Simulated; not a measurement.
# Ca2Ni2Ge2H2, r2SCAN: a self-consistent calculation at fixed positions

Program: an electronic-structure code (development build), plane waves with its own PAW datasets. The cell is strained, with displaced atoms. It was generated, and needn't be a real material.

## Input

Lengths are in Å, energies in eV and positions fractional. Keys for the starting density, mixing and convergence are left out.

```yaml
crystal:
  lattice:
    - [3.973116, 0.040179, -0.013028]
    - [0.040179, 4.124739, -0.04931]
    - [-0.025277, -0.09567, 7.797281]
  atoms:
    - { symbol: Ca, position: [0.26169, 0.257803, 0.190169] }
    - { symbol: Ca, position: [0.770497, 0.657781, 0.8875] }
    - { symbol: Ni, position: [0.80153, 0.277183, 0.478027] }
    - { symbol: Ni, position: [0.25503, 0.750695, 0.45672] }
    - { symbol: Ge, position: [0.27716, 0.220714, 0.609616] }
    - { symbol: Ge, position: [0.768026, 0.729569, 0.334481] }
    - { symbol: H, position: [0.835478, 0.210575, 0.991528] }
    - { symbol: H, position: [0.167835, 0.825288, 0.004118] }
kpoints:
  mp_grid: { grid: [5, 5, 3], shift: [0.5, 0.0, 0.0] }
magnetization:
  spin_polarized: false
scf:
  occupations: { method: fermi_dirac }
  lower_state_search: "off"
hamiltonian:
  pseudopotentials: { kind: paw }
  xc: r2scan
basis:
  ecutwfc: 500
```

## Result

- Free energy: -23974.3289 eV per cell, -2996.7911 eV per atom (its zero depends on the PAW datasets)
- Energy extrapolated to zero smearing: -23974.2954 eV per cell
- Valence electrons: 86
- k-points at the start of the run: 38
- Spin: not polarised

Electrons near each atom are the smooth valence density's integral over a sphere (radii in Å: Ca 1.40, Ni 1.38, Ge 1.40, H 0.66). The spheres may overlap, only waves up to 11 Å⁻¹ are summed, and the values aren't ionic charges.

| Atom | Electrons |
|---|---|
| Ca 1 | 8.50 |
| Ca 2 | 8.43 |
| Ni 3 | 18.07 |
| Ni 4 | 18.08 |
| Ge 5 | 13.25 |
| Ge 6 | 13.48 |
| H 7 | 0.67 |
| H 8 | 0.68 |

Long-wave Fourier components of the smooth valence density, as its integral over the cell times exp(-iG·r), in electrons:

| h k l | d, Å | Re | Im |
|---|---|---|---|
| 0 0 1 | 7.795 | -38.4 | -12.5 |
| 0 1 0 | 4.123 | -5.45 | -0.89 |
| 1 0 0 | 3.973 | 5.09 | -0.76 |
| 0 0 2 | 3.898 | 22.1 | 12.9 |
| 0 1 -1 | 3.682 | -9.00 | 3.89 |
| 0 1 1 | 3.609 | 7.88 | 5.37 |
| 1 0 -1 | 3.548 | -5.66 | 7.27 |
| 1 0 1 | 3.531 | 1.56 | 3.79 |
| 1 1 0 | 2.889 | -2.49 | -9.10 |
| 0 1 -2 | 2.867 | 27.6 | 3.10 |
| 1 -1 0 | 2.833 | -0.17 | -6.85 |
| 0 1 2 | 2.799 | -29.0 | -8.90 |
| 1 0 -2 | 2.791 | 26.4 | -5.17 |
| 1 0 2 | 2.774 | -18.2 | 3.48 |

This state isn't known to be the ground state.
